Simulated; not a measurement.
# Si4Ir4Ca3, r2SCAN: a self-consistent calculation at fixed positions

Program: an electronic-structure code (development build), plane waves with its own PAW datasets. The cell is a slab in vacuum. It was generated, and needn't be a real material.

## Input

Lengths are in Å, energies in eV and positions fractional. Keys for the starting density, mixing and convergence are left out.

```yaml
crystal:
  lattice:
    - [6.644641, 0.0, 0.0]
    - [-2.347658, -6.09522, 0.0]
    - [0.0, 0.0, 20.82577559]
  atoms:
    - { symbol: Si, position: [0.220151, 0.221514, 0.58597878] }
    - { symbol: Si, position: [0.766353, 0.77437, 0.51657829] }
    - { symbol: Si, position: [0.334279, 0.944548, 0.41852406] }
    - { symbol: Si, position: [0.900114, 0.296684, 0.40814807] }
    - { symbol: Ir, position: [0.033856, 0.054239, 0.50136137] }
    - { symbol: Ir, position: [0.576569, 0.619344, 0.59185194] }
    - { symbol: Ir, position: [0.671304, 0.911875, 0.42149141] }
    - { symbol: Ir, position: [0.936954, 0.676168, 0.43196556] }
    - { symbol: Ca, position: [0.405453, 0.392259, 0.41551697] }
    - { symbol: Ca, position: [0.167592, 0.686544, 0.53722354] }
    - { symbol: Ca, position: [0.708579, 0.173694, 0.54799061] }
kpoints:
  mp_grid: { grid: [3, 3, 1], shift: [0.0, 0.5, 0.0] }
magnetization:
  spin_polarized: false
scf:
  occupations: { method: fermi_dirac }
  lower_state_search: "off"
hamiltonian:
  pseudopotentials: { kind: paw }
  xc: r2scan
efield:
  axis: 3
  dipole_correction: true
basis:
  ecutwfc: 500
```

## Result

- Free energy: -55814.4816 eV per cell, -5074.0438 eV per atom (its zero depends on the PAW datasets)
- Energy extrapolated to zero smearing: -55814.3809 eV per cell
- Valence electrons: 114
- k-points at the start of the run: 5
- Spin: not polarised

Electrons near each atom are the smooth valence density's integral over a sphere (radii in Å: Si 1.40, Ir 1.40, Ca 1.40). The spheres may overlap, only waves up to 11 Å⁻¹ are summed, and the values aren't ionic charges.

| Atom | Electrons |
|---|---|
| Si 1 | 3.31 |
| Si 2 | 5.24 |
| Si 3 | 3.32 |
| Si 4 | 3.21 |
| Ir 5 | 16.47 |
| Ir 6 | 16.07 |
| Ir 7 | 16.12 |
| Ir 8 | 16.11 |
| Ca 9 | 8.35 |
| Ca 10 | 8.52 |
| Ca 11 | 8.44 |

Long-wave Fourier components of the smooth valence density, as its integral over the cell times exp(-iG·r), in electrons:

| h k l | d, Å | Re | Im |
|---|---|---|---|
| 0 0 1 | 20.826 | -102 | -7.03 |
| 0 0 2 | 10.413 | 71.6 | 11.8 |
| 0 0 3 | 6.942 | -33.0 | -12.9 |
| 1 0 0 | 6.201 | 4.96 | 18.1 |
| 0 1 0 | 6.095 | 6.28 | 19.8 |
| 1 0 1 | 5.943 | -4.45 | -21.5 |
| 1 0 -1 | 5.943 | -9.97 | -9.68 |
| 0 1 1 | 5.850 | -5.72 | -23.3 |
| 0 1 -1 | 5.850 | -9.19 | -11.4 |
| 1 -1 0 | 5.431 | 21.5 | 5.87 |
| 1 0 2 | 5.328 | 8.09 | 18.7 |
| 1 0 -2 | 5.328 | 17.8 | -0.68 |
| 0 1 2 | 5.260 | 6.74 | 20.3 |
| 0 1 -2 | 5.260 | 14.1 | 1.26 |

This state isn't known to be the ground state.
